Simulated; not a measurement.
# Cu2CdSnS4, LDA +U with spin-orbit coupling: a self-consistent calculation at fixed positions

Program: an electronic-structure code (development build), plane waves with its own PAW datasets. The cell is a known structure type with other elements put in, then strained and with its atoms displaced. It was generated, and needn't be a real material.

## Input

Lengths are in Å, energies in eV and positions fractional. Keys for the starting density, mixing and convergence are left out.

```yaml
crystal:
  lattice:
    - [0.024818, 5.594283, -0.077908]
    - [5.503305, 0.024818, 0.016515]
    - [2.747575, 2.887324, -5.61054]
  atoms:
    - { symbol: Cu, position: [0.994508, 0.031826, 0.97601], spin: 1, spin_axis: [0.39923, 0.41954, -0.81523] }
    - { symbol: Cu, position: [0.752192, 0.225282, 0.513341], spin: 1, spin_axis: [0.39923, 0.41954, -0.81523] }
    - { symbol: Cd, position: [0.281485, 0.750931, 0.483189] }
    - { symbol: Sn, position: [0.496077, 0.516401, 0.975979] }
    - { symbol: S, position: [0.344309, 0.85978, 0.752575] }
    - { symbol: S, position: [0.182998, 0.1155, 0.236944] }
    - { symbol: S, position: [0.877525, 0.370373, 0.747185] }
    - { symbol: S, position: [0.617616, 0.614973, 0.266063] }
kpoints:
  mp_grid: { grid: [4, 4, 3], shift: [0.0, 0.0, 0.5] }
magnetization:
  noncollinear: true
  spin_orbit: true
scf:
  occupations: { method: methfessel_paxton, width: 0.0161 }
hamiltonian:
  pseudopotentials: { kind: paw_fr }
  xc: lda
  hubbard:
    projectors: all-electron-ortho-atomic
    sites: [{ species: Cu, l: d, u_eff: 5.31 }]
basis:
  ecutwfc: 420
```

## Result

- Free energy: -30592.9707 eV per cell, -3824.1213 eV per atom (its zero depends on the PAW datasets)
- Energy extrapolated to zero smearing: -30592.9707 eV per cell
- Valence electrons: 96
- k-points at the start of the run: 48
- Spin: spinor wavefunctions, with every site's spin moment under 0.01 μB

Electrons near each atom are the smooth valence density's integral over a sphere (radii in Å: Cu 1.40, Cd 1.40, Sn 1.40, S 1.32). The spheres may overlap, only waves up to 11 Å⁻¹ are summed, and the values aren't ionic charges.

| Atom | Electrons |
|---|---|
| Cu 1 | 18.53 |
| Cu 2 | 18.37 |
| Cd 3 | 19.28 |
| Sn 4 | 12.45 |
| S 5 | 5.47 |
| S 6 | 5.47 |
| S 7 | 5.43 |
| S 8 | 5.44 |

Eigenvalues of the Hubbard occupation matrices (spin and orbital together):

- Cu 1 3d: 0.98 0.98 0.99 0.99 0.99 0.99 0.99 0.99 0.99 0.99
- Cu 2 3d: 0.99 0.99 0.99 0.99 0.99 0.99 0.99 0.99 0.99 0.99

Long-wave Fourier components of the smooth valence density, as its integral over the cell times exp(-iG·r), in electrons:

| h k l | d, Å | Re | Im |
|---|---|---|---|
| 0 0 1 | 5.578 | -6.24 | 3.92 |
| 1 0 1 | 5.056 | 5.76 | 2.58 |
| 0 1 0 | 4.947 | 8.31 | -2.06 |
| 1 0 0 | 4.944 | 2.23 | -0.84 |
| 0 1 1 | 4.923 | 7.07 | -1.81 |
| 1 1 1 | 3.940 | -5.84 | 2.98 |
| 1 -1 0 | 3.905 | -6.14 | 8.88 |
| 1 1 2 | 3.242 | 52.3 | 15.4 |
| 1 -1 1 | 3.235 | 49.7 | -8.64 |
| 1 1 0 | 3.196 | 52.1 | -15.1 |
| 1 -1 -1 | 3.164 | 52.5 | 6.73 |
| 1 0 2 | 3.137 | 8.88 | 3.41 |
| 0 1 -1 | 3.090 | 1.54 | -2.33 |
| 0 1 2 | 3.072 | 3.03 | -2.28 |

This state isn't known to be the ground state.
